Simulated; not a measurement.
# Na2MgC2O6, PBE: a self-consistent calculation at fixed positions

Program: an electronic-structure code (development build), plane waves with its own PAW datasets. The cell matches entry 9000298 of the Crystallography Open Database, at 0.997 times its volume per atom.

## Input

Lengths are in Å, energies in eV and positions fractional. Keys for the starting density, mixing and convergence are left out.

```yaml
crystal:
  lattice:
    - [4.937471, 0.0, 0.0]
    - [-2.468736, 4.275978, 0.0]
    - [-2.468736, 1.425323, 5.463659]
  atoms:
    - { symbol: Na, position: [0.196, 0.804, 0.588] }
    - { symbol: Na, position: [0.804, 0.196, 0.412] }
    - { symbol: Mg, position: [0.0, 0.0, 0.0] }
    - { symbol: C, position: [0.41, 0.59, 0.23] }
    - { symbol: C, position: [0.59, 0.41, 0.77] }
    - { symbol: O, position: [0.703, 0.682, 0.23] }
    - { symbol: O, position: [0.318, 0.791, 0.23] }
    - { symbol: O, position: [0.209, 0.297, 0.23] }
    - { symbol: O, position: [0.297, 0.318, 0.77] }
    - { symbol: O, position: [0.682, 0.209, 0.77] }
    - { symbol: O, position: [0.791, 0.703, 0.77] }
kpoints:
  mp_grid: { grid: [4, 4, 4], shift: [0.0, 0.0, 0.5] }
magnetization:
  spin_polarized: false
scf:
  occupations: { method: fermi_dirac, width: 0.0126 }
  lower_state_search: "off"
hamiltonian:
  pseudopotentials: { kind: paw }
  xc: pbe
basis:
  ecutwfc: 420
```

## Result

- Free energy: -8808.8354 eV per cell, -800.8032 eV per atom (its zero depends on the PAW datasets)
- Energy extrapolated to zero smearing: -8808.8354 eV per cell
- Valence electrons: 72
- k-points at the start of the run: 12
- Spin: not polarised

Electrons near each atom are the smooth valence density's integral over a sphere (radii in Å: Na 1.40, Mg 1.40, C 1.06, O 0.95). The spheres may overlap, only waves up to 11 Å⁻¹ are summed, and the values aren't ionic charges.

| Atom | Electrons |
|---|---|
| Na 1 | 8.33 |
| Na 2 | 8.33 |
| Mg 3 | 9.69 |
| C 4 | 6.02 |
| C 5 | 6.02 |
| O 6 | 6.01 |
| O 7 | 6.01 |
| O 8 | 6.01 |
| O 9 | 6.01 |
| O 10 | 6.01 |
| O 11 | 6.01 |

Long-wave Fourier components of the smooth valence density, as its integral over the cell times exp(-iG·r), in electrons:

| h k l | d, Å | Re | Im |
|---|---|---|---|
| 0 0 1 | 5.464 | 0.12 | 0.00 |
| 0 1 0 | 4.138 | 3.79 | 0.00 |
| 1 0 0 | 4.138 | 3.79 | 0.00 |
| 1 -1 -1 | 4.138 | 3.79 | 0.00 |
| 0 1 1 | 3.791 | 7.25 | 0.00 |
| 1 0 -1 | 3.791 | 7.25 | 0.00 |
| 1 -1 0 | 3.791 | 7.25 | 0.00 |
| 1 0 1 | 2.958 | -1.27 | 0.00 |
| 0 1 -1 | 2.958 | -1.27 | 0.00 |
| 1 -1 -2 | 2.958 | -1.27 | 0.00 |
| 0 0 2 | 2.732 | -15.7 | 0.00 |
| 0 1 2 | 2.602 | 27.6 | 0.00 |
| 1 0 -2 | 2.602 | 27.6 | 0.00 |
| 1 -1 1 | 2.602 | 27.6 | 0.00 |

This state isn't known to be the ground state.
